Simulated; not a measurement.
# YbAg4Ga8, PBE: a self-consistent calculation at fixed positions

Program: an electronic-structure code (development build), plane waves with its own PAW datasets. The cell is a known structure type with other elements put in, then strained and with its atoms displaced. It was generated, and needn't be a real material.

## Input

Lengths are in Å, energies in eV and positions fractional. Keys for the starting density, mixing and convergence are left out.

```yaml
crystal:
  lattice:
    - [0.01765, -0.05406, 5.411615]
    - [4.755211, -4.642387, 2.765997]
    - [4.567081, 4.471907, -2.736368]
  atoms:
    - { symbol: Yb, position: [0.033318, 0.018311, 0.021909] }
    - { symbol: Ag, position: [0.574096, 0.951742, 0.518142] }
    - { symbol: Ag, position: [0.478385, 0.498679, 0.976496] }
    - { symbol: Ag, position: [0.958757, 0.994031, 0.459161] }
    - { symbol: Ag, position: [0.971646, 0.538551, 0.991458] }
    - { symbol: Ga, position: [0.026435, 0.332407, 0.332621] }
    - { symbol: Ga, position: [0.335414, 0.638412, 0.337902] }
    - { symbol: Ga, position: [0.002202, 0.638715, 0.640597] }
    - { symbol: Ga, position: [0.701901, 0.322789, 0.668483] }
    - { symbol: Ga, position: [0.534556, 0.755381, 0.805592] }
    - { symbol: Ga, position: [0.306572, 0.233883, 0.829435] }
    - { symbol: Ga, position: [0.513923, 0.200334, 0.266884] }
    - { symbol: Ga, position: [0.709402, 0.763765, 0.199935] }
kpoints:
  mp_grid: { grid: [4, 3, 3], shift: [0.0, 0.5, 0.0] }
magnetization:
  spin_polarized: false
scf:
  occupations: { method: fermi_dirac }
  lower_state_search: "off"
hamiltonian:
  pseudopotentials: { kind: paw }
  xc: pbe
basis:
  ecutwfc: 420
```

## Result

- Free energy: -74419.4965 eV per cell, -5724.5767 eV per atom (its zero depends on the PAW datasets)
- Energy extrapolated to zero smearing: -74419.4155 eV per cell
- Valence electrons: 204
- k-points at the start of the run: 19
- Spin: not polarised

Electrons near each atom are the smooth valence density's integral over a sphere (radii in Å: Yb 1.40, Ag 1.40, Ga 1.40). The spheres may overlap, only waves up to 11 Å⁻¹ are summed, and the values aren't ionic charges.

| Atom | Electrons |
|---|---|
| Yb 1 | 22.05 |
| Ag 2 | 18.41 |
| Ag 3 | 18.39 |
| Ag 4 | 18.43 |
| Ag 5 | 18.52 |
| Ga 6 | 11.96 |
| Ga 7 | 11.91 |
| Ga 8 | 12.04 |
| Ga 9 | 11.94 |
| Ga 10 | 12.36 |
| Ga 11 | 12.06 |
| Ga 12 | 12.35 |
| Ga 13 | 12.23 |

Long-wave Fourier components of the smooth valence density, as its integral over the cell times exp(-iG·r), in electrons:

| h k l | d, Å | Re | Im |
|---|---|---|---|
| 0 1 0 | 6.617 | 1.23 | 5.07 |
| 0 0 1 | 6.377 | 8.64 | -4.31 |
| 1 1 0 | 4.691 | -0.42 | 5.14 |
| 1 1 -1 | 4.686 | 2.06 | -10.3 |
| 1 0 -1 | 4.667 | 6.64 | -5.99 |
| 0 1 1 | 4.659 | -28.4 | -11.1 |
| 1 0 0 | 4.605 | 5.30 | 10.3 |
| 0 1 -1 | 4.527 | -26.8 | 8.90 |
| 1 2 0 | 3.345 | 16.3 | -11.1 |
| 1 2 -1 | 3.317 | 10.7 | -9.43 |
| 0 2 0 | 3.308 | 16.7 | -9.64 |
| 1 -1 -1 | 3.298 | 17.9 | -9.32 |
| 1 0 -2 | 3.264 | 6.70 | 11.3 |
| 1 1 1 | 3.252 | 10.4 | -17.5 |

This state isn't known to be the ground state.
